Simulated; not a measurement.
# GeLa2I2Cd3Te3, a composed functional: a self-consistent calculation at fixed positions

Program: an electronic-structure code (development build), plane waves with its own PAW datasets. The cell is a stack of two films. It was generated, and needn't be a real material.

## Input

Lengths are in Å, energies in eV and positions fractional. Keys for the starting density, mixing and convergence are left out.

```yaml
crystal:
  lattice:
    - [4.490386, 0.013944, 0.016253]
    - [2.233115, -3.915175, -0.011967]
    - [0.08178, 0.116745, 22.327093]
  atoms:
    - { symbol: Ge, position: [0.972598, 0.140751, 0.035228] }
    - { symbol: La, position: [0.295254, 0.467734, 0.108135] }
    - { symbol: La, position: [0.292198, 0.509667, 0.436886] }
    - { symbol: I, position: [0.666831, 0.789272, 0.206783] }
    - { symbol: I, position: [0.977842, 0.113746, 0.344345] }
    - { symbol: Cd, position: [0.983988, 0.548567, 0.554207] }
    - { symbol: Cd, position: [0.378438, 0.849856, 0.715694] }
    - { symbol: Cd, position: [0.652592, 0.204394, 0.889289] }
    - { symbol: Te, position: [0.378609, 0.843767, 0.597772] }
    - { symbol: Te, position: [0.666991, 0.209863, 0.761179] }
    - { symbol: Te, position: [0.981634, 0.547588, 0.931271] }
kpoints:
  mp_grid: { grid: [5, 5, 1], shift: [0.0, 0.5, 0.0] }
magnetization:
  spin_polarized: false
scf:
  occupations: { method: gaussian, width: 0.2535 }
  lower_state_search: "off"
hamiltonian:
  pseudopotentials: { kind: paw }
  xc: { exchange: r2scan, correlation: pbesol }
basis:
  ecutwfc: 500
```

## Result

- Free energy: -77783.3945 eV per cell, -7071.2177 eV per atom (its zero depends on the PAW datasets)
- Energy extrapolated to zero smearing: -77783.2930 eV per cell
- Valence electrons: 178
- k-points at the start of the run: 13
- Spin: not polarised

Electrons near each atom are the smooth valence density's integral over a sphere (radii in Å: Ge 1.40, La 1.40, I 1.40, Cd 1.40, Te 1.40). The spheres may overlap, only waves up to 11 Å⁻¹ are summed, and the values aren't ionic charges.

| Atom | Electrons |
|---|---|
| Ge 1 | 12.78 |
| La 2 | 8.15 |
| La 3 | 8.13 |
| I 4 | 15.14 |
| I 5 | 15.13 |
| Cd 6 | 18.89 |
| Cd 7 | 18.80 |
| Cd 8 | 18.74 |
| Te 9 | 14.29 |
| Te 10 | 14.22 |
| Te 11 | 14.14 |

Long-wave Fourier components of the smooth valence density, as its integral over the cell times exp(-iG·r), in electrons:

| h k l | d, Å | Re | Im |
|---|---|---|---|
| 0 0 1 | 22.326 | 1.98 | 26.1 |
| 0 0 2 | 11.163 | 2.17 | -3.73 |
| 0 0 3 | 7.442 | 3.94 | 13.9 |
| 0 0 4 | 5.581 | -3.68 | 0.83 |
| 0 0 5 | 4.465 | -6.10 | 36.5 |
| 0 1 0 | 3.922 | 4.88 | -1.30 |
| 1 0 0 | 3.907 | 6.51 | 10.3 |
| 1 1 0 | 3.887 | 4.46 | -7.63 |
| 0 1 -1 | 3.870 | 1.73 | -28.1 |
| 1 0 1 | 3.856 | 2.21 | 1.17 |
| 0 1 1 | 3.856 | 6.23 | -23.5 |
| 1 0 -1 | 3.841 | -2.89 | 45.2 |
| 1 1 1 | 3.830 | 7.12 | 24.1 |
| 1 1 -1 | 3.828 | 9.12 | 8.59 |

This state isn't known to be the ground state.
